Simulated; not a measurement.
# Tl2Fe2O6, r2SCAN: a self-consistent calculation at fixed positions

Program: an electronic-structure code (development build), plane waves with its own PAW datasets. The cell is a known structure type with other elements put in, at an estimated volume. It was generated, and needn't be a real material.

## Input

Lengths are in Å, energies in eV and positions fractional. Keys for the starting density, mixing and convergence are left out.

```yaml
crystal:
  lattice:
    - [5.48113134, 0.0, 0.0]
    - [-2.74056617, 4.74681258, 0.0]
    - [-2.74056617, 1.58227053, 4.54906353]
  atoms:
    - { symbol: Tl, position: [0.0, 0.0, 0.0] }
    - { symbol: Tl, position: [0.5, 0.5, 0.5] }
    - { symbol: Fe, position: [0.22153, 0.77847, 0.66459] }
    - { symbol: Fe, position: [0.72153, 0.27847, 0.16459] }
    - { symbol: O, position: [0.40139, 0.06401, 0.85957] }
    - { symbol: O, position: [0.93599, 0.47781, 0.85957] }
    - { symbol: O, position: [0.52219, 0.59861, 0.85957] }
    - { symbol: O, position: [0.43599, 0.09861, 0.35957] }
    - { symbol: O, position: [0.02219, 0.56401, 0.35957] }
    - { symbol: O, position: [0.90139, 0.97781, 0.35957] }
kpoints:
  mp_grid: { grid: [4, 4, 4], shift: [0.0, 0.0, 0.5] }
magnetization:
  spin_polarized: false
scf:
  occupations: { method: fermi_dirac }
  lower_state_search: "off"
hamiltonian:
  pseudopotentials: { kind: paw }
  xc: r2scan
basis:
  ecutwfc: 500
```

## Result

- Free energy: -35292.4426 eV per cell, -3529.2443 eV per atom (its zero depends on the PAW datasets)
- Energy extrapolated to zero smearing: -35292.2598 eV per cell
- Valence electrons: 94
- k-points at the start of the run: 10
- Spin: not polarised

Electrons near each atom are the smooth valence density's integral over a sphere (radii in Å: Tl 1.40, Fe 1.40, O 0.95). The spheres may overlap, only waves up to 11 Å⁻¹ are summed, and the values aren't ionic charges.

| Atom | Electrons |
|---|---|
| Tl 1 | 11.19 |
| Tl 2 | 11.19 |
| Fe 3 | 16.28 |
| Fe 4 | 16.28 |
| O 5 | 5.64 |
| O 6 | 5.64 |
| O 7 | 5.64 |
| O 8 | 5.64 |
| O 9 | 5.64 |
| O 10 | 5.64 |

Long-wave Fourier components of the smooth valence density, as the integral over the cell of the density times exp(-iG·r), in electrons:

| h k l | d, Å | Re | Im |
|---|---|---|---|
| 0 1 1 | 3.897 | -12.7 | -15.5 |
| 1 0 -1 | 3.897 | -12.7 | 15.5 |
| 1 -1 0 | 3.897 | -12.7 | -15.5 |
| 0 1 -1 | 2.770 | 24.5 | -8.06 |
| 1 0 1 | 2.770 | 24.5 | 8.06 |
| 1 -1 -2 | 2.770 | 24.5 | -8.06 |
| 1 -2 -1 | 2.741 | 24.6 | 0.00 |
| 2 -1 -1 | 2.741 | 24.6 | 0.00 |
| 1 1 0 | 2.741 | 24.6 | 0.00 |
| 1 1 1 | 2.348 | 8.04 | -6.56 |
| 1 1 -1 | 2.348 | -8.04 | -6.56 |
| 1 -2 -2 | 2.348 | -8.04 | -6.56 |
| 2 -1 -2 | 2.348 | 8.04 | 6.56 |
| 1 -2 0 | 2.348 | 8.04 | -6.56 |

This state isn't known to be the ground state. Spin polarisation was switched off, and a magnetic state may lie much lower.
